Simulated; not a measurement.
# LuSi2Ru2, r2SCAN: a self-consistent calculation at fixed positions

Program: an electronic-structure code (development build), plane waves with its own PAW datasets. The cell is a known structure type with other elements put in, at an estimated volume. It was generated, and needn't be a real material.

## Input

Lengths are in Å, energies in eV and positions fractional. Keys for the starting density, mixing and convergence are left out.

```yaml
crystal:
  lattice:
    - [0.0, 3.952264, 0.0]
    - [3.952264, 0.0, 0.0]
    - [1.976132, 1.976132, -5.101055]
  atoms:
    - { symbol: Lu, position: [0.0, 0.0, 0.0] }
    - { symbol: Si, position: [0.38, 0.38, 0.24] }
    - { symbol: Si, position: [0.62, 0.62, 0.76] }
    - { symbol: Ru, position: [0.75, 0.25, 0.5] }
    - { symbol: Ru, position: [0.25, 0.75, 0.5] }
kpoints:
  mp_grid: { grid: [5, 5, 4], shift: [0.5, 0.5, 0.0] }
magnetization:
  spin_polarized: false
scf:
  occupations: { method: fermi_dirac, width: 0.0298 }
  lower_state_search: "off"
hamiltonian:
  pseudopotentials: { kind: paw }
  xc: r2scan
basis:
  ecutwfc: 500
```

## Result

- Free energy: -27807.5216 eV per cell, -5561.5043 eV per atom (its zero depends on the PAW datasets)
- Energy extrapolated to zero smearing: -27807.5168 eV per cell
- Valence electrons: 65
- k-points at the start of the run: 33
- Spin: not polarised

Electrons near each atom are the smooth valence density's integral over a sphere (radii in Å: Lu 1.40, Si 1.40, Ru 1.40). The spheres may overlap, only waves up to 11 Å⁻¹ are summed, and the values aren't ionic charges.

| Atom | Electrons |
|---|---|
| Lu 1 | 22.82 |
| Si 2 | 4.05 |
| Si 3 | 4.05 |
| Ru 4 | 15.54 |
| Ru 5 | 15.54 |

Long-wave Fourier components of the smooth valence density, as its integral over the cell times exp(-iG·r), in electrons:

| h k l | d, Å | Re | Im |
|---|---|---|---|
| 0 0 1 | 5.101 | -4.97 | 0.00 |
| 0 1 0 | 3.685 | 16.5 | 0.00 |
| 0 1 1 | 3.685 | 16.5 | 0.00 |
| 1 0 0 | 3.685 | 16.5 | 0.00 |
| 1 0 1 | 3.685 | 16.5 | 0.00 |
| 1 1 1 | 2.795 | 0.08 | 0.00 |
| 1 -1 0 | 2.795 | 0.08 | 0.00 |
| 0 1 2 | 2.578 | 16.4 | 0.00 |
| 0 1 -1 | 2.578 | 16.4 | 0.00 |
| 1 0 2 | 2.578 | 16.4 | 0.00 |
| 1 0 -1 | 2.578 | 16.4 | 0.00 |
| 0 0 2 | 2.550 | 30.4 | 0.00 |
| 1 1 0 | 2.451 | 30.5 | 0.00 |
| 1 1 2 | 2.451 | 30.5 | 0.00 |

This state isn't known to be the ground state.
